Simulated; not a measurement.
# Mo6NaSe8, PBE: a self-consistent calculation at fixed positions

Program: an electronic-structure code (development build), plane waves with its own PAW datasets. The cell is disordered. It was generated, and needn't be a real material.

## Input

Lengths are in Å, energies in eV and positions fractional. Keys for the starting density, mixing and convergence are left out.

```yaml
crystal:
  lattice:
    - [7.10243, 0.234296, -0.486371]
    - [1.530504, 6.979507, 1.139978]
    - [-0.959494, 0.647797, 7.414656]
  atoms:
    - { symbol: Mo, position: [0.259939, 0.308905, 0.135696] }
    - { symbol: Mo, position: [0.781079, 0.523445, 0.285129] }
    - { symbol: Mo, position: [0.712288, 0.081797, 0.626521] }
    - { symbol: Mo, position: [0.356981, 0.70227, 0.027101] }
    - { symbol: Mo, position: [0.941976, 0.864431, 0.042021] }
    - { symbol: Mo, position: [0.715535, 0.138781, 0.218851] }
    - { symbol: Na, position: [0.252438, 0.371127, 0.54328] }
    - { symbol: Se, position: [0.108267, 0.142497, 0.841231] }
    - { symbol: Se, position: [0.557252, 0.84157, 0.404312] }
    - { symbol: Se, position: [0.692085, 0.675926, 0.879398] }
    - { symbol: Se, position: [0.502039, 0.029761, 0.911437] }
    - { symbol: Se, position: [0.351337, 0.71621, 0.640202] }
    - { symbol: Se, position: [0.891474, 0.509793, 0.672724] }
    - { symbol: Se, position: [0.130748, 0.054671, 0.403463] }
    - { symbol: Se, position: [0.60299, 0.360658, 0.832481] }
kpoints:
  mp_grid: { grid: [3, 3, 3], shift: [0.5, 0.0, 0.0] }
magnetization:
  spin_polarized: false
scf:
  occupations: { method: fermi_dirac }
  lower_state_search: "off"
hamiltonian:
  pseudopotentials: { kind: paw }
  xc: pbe
basis:
  ecutwfc: 420
```

## Result

- Free energy: -74959.7267 eV per cell, -4997.3151 eV per atom (its zero depends on the PAW datasets)
- Energy extrapolated to zero smearing: -74959.4110 eV per cell
- Valence electrons: 221
- k-points at the start of the run: 14
- Spin: not polarised

Electrons near each atom are the smooth valence density's integral over a sphere (radii in Å: Mo 1.40, Na 1.40, Se 1.40). The spheres may overlap, only waves up to 11 Å⁻¹ are summed, and the values aren't ionic charges.

| Atom | Electrons |
|---|---|
| Mo 1 | 12.10 |
| Mo 2 | 12.13 |
| Mo 3 | 12.18 |
| Mo 4 | 12.20 |
| Mo 5 | 12.21 |
| Mo 6 | 12.23 |
| Na 7 | 8.32 |
| Se 8 | 14.91 |
| Se 9 | 14.85 |
| Se 10 | 15.10 |
| Se 11 | 15.03 |
| Se 12 | 14.98 |
| Se 13 | 14.91 |
| Se 14 | 14.84 |
| Se 15 | 15.00 |

Long-wave Fourier components of the smooth valence density, as its integral over the cell times exp(-iG·r), in electrons:

| h k l | d, Å | Re | Im |
|---|---|---|---|
| 0 0 1 | 7.094 | 13.2 | 22.9 |
| 0 1 0 | 6.780 | 12.3 | 0.20 |
| 1 0 0 | 6.702 | -21.3 | 15.4 |
| 0 1 1 | 5.730 | 0.63 | -12.5 |
| 1 0 -1 | 5.638 | -4.03 | 12.5 |
| 1 1 0 | 5.634 | -9.04 | -27.1 |
| 1 1 1 | 4.433 | 11.4 | 16.3 |
| 1 1 -1 | 4.391 | -5.69 | 9.83 |
| 0 1 -1 | 4.352 | 3.22 | 12.1 |
| 1 0 1 | 4.351 | -11.5 | -3.82 |
| 1 -1 -1 | 4.281 | 10.2 | -6.99 |
| 1 -1 0 | 4.206 | 6.02 | 7.60 |
| 0 1 2 | 3.560 | 22.6 | 47.9 |
| 0 0 2 | 3.547 | -1.19 | 15.9 |

This state isn't known to be the ground state.
